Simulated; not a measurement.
# FeF6Rb2Na, a composed functional: a self-consistent calculation at fixed positions

Program: an electronic-structure code (development build), plane waves with its own PAW datasets. The cell is strained, with displaced atoms. It was generated, and needn't be a real material.

## Input

Lengths are in Å, energies in eV and positions fractional. Keys for the starting density, mixing and convergence are left out.

```yaml
crystal:
  lattice:
    - [0.064081, 4.512199, 3.990641]
    - [4.200942, -0.061206, 4.115927]
    - [4.102747, 4.53929, 0.03699]
  atoms:
    - { symbol: Fe, position: [0.008244, 0.016819, 0.987194] }
    - { symbol: F, position: [0.801352, 0.202117, 0.209254] }
    - { symbol: F, position: [0.225796, 0.78197, 0.232331] }
    - { symbol: F, position: [0.233505, 0.770174, 0.76069] }
    - { symbol: F, position: [0.781172, 0.270751, 0.757556] }
    - { symbol: F, position: [0.245522, 0.220201, 0.774093] }
    - { symbol: F, position: [0.755434, 0.727355, 0.235805] }
    - { symbol: Rb, position: [0.260148, 0.245952, 0.236439] }
    - { symbol: Rb, position: [0.818915, 0.723766, 0.729504] }
    - { symbol: Na, position: [0.497704, 0.554675, 0.483429] }
kpoints:
  mp_grid: { grid: [4, 4, 4], shift: [0.5, 0.5, 0.5] }
magnetization:
  spin_polarized: false
scf:
  occupations: { method: fermi_dirac }
  lower_state_search: "off"
hamiltonian:
  pseudopotentials: { kind: paw }
  xc: { exchange: r2scan, correlation: pbe }
basis:
  ecutwfc: 500
```

## Result

- Free energy: -17395.9114 eV per cell, -1739.5911 eV per atom (its zero depends on the PAW datasets)
- Energy extrapolated to zero smearing: -17395.7996 eV per cell
- Valence electrons: 85
- k-points at the start of the run: 32
- Spin: not polarised

Electrons near each atom are the smooth valence density's integral over a sphere (radii in Å: Fe 1.40, F 0.96, Rb 1.40, Na 1.40). The spheres may overlap, only waves up to 11 Å⁻¹ are summed, and the values aren't ionic charges.

| Atom | Electrons |
|---|---|
| Fe 1 | 16.70 |
| F 2 | 6.82 |
| F 3 | 6.73 |
| F 4 | 6.76 |
| F 5 | 6.72 |
| F 6 | 6.78 |
| F 7 | 6.78 |
| Rb 8 | 7.48 |
| Rb 9 | 7.51 |
| Na 10 | 9.14 |

Long-wave Fourier components of the smooth valence density, as its integral over the cell times exp(-iG·r), in electrons:

| h k l | d, Å | Re | Im |
|---|---|---|---|
| 0 1 0 | 4.986 | 8.81 | 1.47 |
| 1 1 1 | 4.895 | 8.78 | 0.48 |
| 0 0 1 | 4.822 | 10.2 | 0.43 |
| 1 0 0 | 4.782 | 13.4 | -1.71 |
| 1 0 1 | 4.556 | 21.9 | 2.25 |
| 0 1 1 | 4.117 | 22.2 | -6.49 |
| 1 1 0 | 4.032 | 20.7 | -7.30 |
| 1 -1 0 | 3.066 | 15.6 | -1.28 |
| 0 1 -1 | 3.050 | 15.0 | -5.19 |
| 1 1 2 | 3.044 | 16.3 | 0.41 |
| 2 1 1 | 2.989 | 15.2 | -5.20 |
| 1 2 1 | 2.939 | 14.3 | -13.5 |
| 1 0 -1 | 2.825 | 14.6 | -3.50 |
| 1 -1 1 | 2.721 | 7.29 | -2.93 |

This state isn't known to be the ground state.
